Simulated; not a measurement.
# Ba3P3Na3, PBE: a self-consistent calculation at fixed positions

Program: an electronic-structure code (development build), plane waves with its own PAW datasets. The cell matches entry 8104015 of the Crystallography Open Database, at 1.044 times its volume per atom.

## Input

Lengths are in Å, energies in eV and positions fractional. Keys for the starting density, mixing and convergence are left out.

```yaml
crystal:
  lattice:
    - [4.027213, 6.975336, 0.0]
    - [-4.027213, 6.975336, 0.0]
    - [0.0, 0.0, 4.743388]
  atoms:
    - { symbol: Ba, position: [0.58525, 0.41475, 0.5] }
    - { symbol: Ba, position: [0.41475, 0.0, 0.5] }
    - { symbol: Ba, position: [1.0, 0.58525, 0.5] }
    - { symbol: P, position: [0.33333, 0.33334, 0.0] }
    - { symbol: P, position: [0.66667, 0.66666, 0.0] }
    - { symbol: Na, position: [0.238, 0.762, 0.0] }
    - { symbol: Na, position: [0.762, 0.0, 0.0] }
    - { symbol: Na, position: [0.0, 0.238, 0.0] }
    - { symbol: P, position: [0.0, 0.0, 0.5] }
kpoints:
  mp_grid: { grid: [3, 3, 4], shift: [0.0, 0.0, 0.0] }
magnetization:
  spin_polarized: false
scf:
  occupations: { method: fermi_dirac }
  lower_state_search: "off"
hamiltonian:
  pseudopotentials: { kind: paw }
  xc: pbe
basis:
  ecutwfc: 420
```

## Result

- Free energy: -24582.1643 eV per cell, -2731.3516 eV per atom (its zero depends on the PAW datasets)
- Energy extrapolated to zero smearing: -24582.1636 eV per cell
- Valence electrons: 72
- k-points at the start of the run: 9
- Spin: not polarised

Electrons near each atom are the smooth valence density's integral over a sphere (radii in Å: Ba 1.40, P 1.39, Na 1.40). The spheres may overlap, only waves up to 11 Å⁻¹ are summed, and the values aren't ionic charges.

| Atom | Electrons |
|---|---|
| Ba 1 | 7.36 |
| Ba 2 | 7.36 |
| Ba 3 | 7.36 |
| P 4 | 4.32 |
| P 5 | 4.32 |
| Na 6 | 8.30 |
| Na 7 | 8.30 |
| Na 8 | 8.30 |
| P 9 | 4.30 |

Long-wave Fourier components of the smooth valence density, as its integral over the cell times exp(-iG·r), in electrons:

| h k l | d, Å | Re | Im |
|---|---|---|---|
| 0 1 0 | 6.975 | 3.84 | 0.00 |
| 1 0 0 | 6.975 | 3.84 | 0.00 |
| 1 1 0 | 6.975 | 3.84 | 0.00 |
| 0 0 1 | 4.743 | 8.36 | 0.00 |
| 1 -1 0 | 4.027 | -3.38 | 3.64 |
| 1 2 0 | 4.027 | -3.38 | 3.64 |
| 2 1 0 | 4.027 | -3.38 | -3.64 |
| 0 1 1 | 3.922 | 6.13 | 0.00 |
| 0 1 -1 | 3.922 | 6.13 | 0.00 |
| 1 0 1 | 3.922 | 6.13 | 0.00 |
| 1 0 -1 | 3.922 | 6.13 | 0.00 |
| 1 1 1 | 3.922 | 6.13 | 0.00 |
| 1 1 -1 | 3.922 | 6.13 | 0.00 |
| 0 2 0 | 3.488 | 1.69 | 0.00 |

This state isn't known to be the ground state.
